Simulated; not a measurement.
# LuH, a composed functional: a self-consistent calculation at fixed positions

Program: an electronic-structure code (development build), plane waves with its own PAW datasets. The cell is a known structure type with other elements put in, then strained and with its atoms displaced. It was generated, and needn't be a real material.

## Input

Lengths are in Å, energies in eV and positions fractional. Keys for the starting density, mixing and convergence are left out.

```yaml
crystal:
  lattice:
    - [0.026236, 2.401019, 2.340558]
    - [2.434775, 0.004595, 2.362198]
    - [2.431031, 2.418915, 0.008339]
  atoms:
    - { symbol: Lu, position: [0.974773, 0.077704, 0.88956] }
    - { symbol: H, position: [0.434201, 0.521488, 0.537396] }
kpoints:
  mp_grid: { grid: [4, 4, 4], shift: [0, 0, 0] }
magnetization:
  spin_polarized: false
scf:
  occupations: { method: fermi_dirac }
hamiltonian:
  pseudopotentials: { kind: paw }
  xc: { preset: r2scan0, exx: 0.31 }
basis:
  ecutwfc: 500
```

## Result

The hybrid ran on the mesh above. Its free energy and density were then corrected to a 7×6×6 mesh, by adding the change that an r2SCAN run showed between the two meshes.

- Free energy: -14754.1595 eV per cell, -7377.0798 eV per atom (its zero depends on the PAW datasets)
- Valence electrons: 26
- k-points at the start of the run: 36
- Spin: not polarised

Electrons near each atom are the smooth valence density's integral over a sphere (radii in Å: Lu 1.40, H 0.66). The spheres may overlap, only waves up to 11 Å⁻¹ are summed, and the values aren't ionic charges.

| Atom | Electrons |
|---|---|
| Lu 1 | 22.99 |
| H 2 | 0.66 |

Long-wave Fourier components of the smooth valence density, as its integral over the cell times exp(-iG·r), in electrons:

| h k l | d, Å | Re | Im |
|---|---|---|---|
| 1 1 1 | 2.776 | 14.7 | 5.82 |
| 0 1 0 | 2.769 | 13.8 | -7.61 |
| 0 0 1 | 2.763 | 11.9 | 10.6 |
| 1 0 0 | 2.736 | 15.5 | 2.30 |
| 0 1 1 | 2.420 | 15.0 | 2.79 |
| 1 0 1 | 2.408 | 10.3 | 11.2 |
| 1 1 0 | 2.347 | 14.3 | -4.50 |
| 1 1 2 | 1.715 | 5.51 | 9.14 |
| 1 -1 0 | 1.699 | 8.59 | 6.45 |
| 1 2 1 | 1.695 | 10.6 | -1.31 |
| 0 1 -1 | 1.685 | 4.22 | -9.49 |
| 2 1 1 | 1.676 | 9.13 | 5.23 |
| 1 0 -1 | 1.674 | 9.03 | -5.02 |
| 1 2 2 | 1.462 | 6.69 | 4.49 |

This state isn't known to be the ground state.
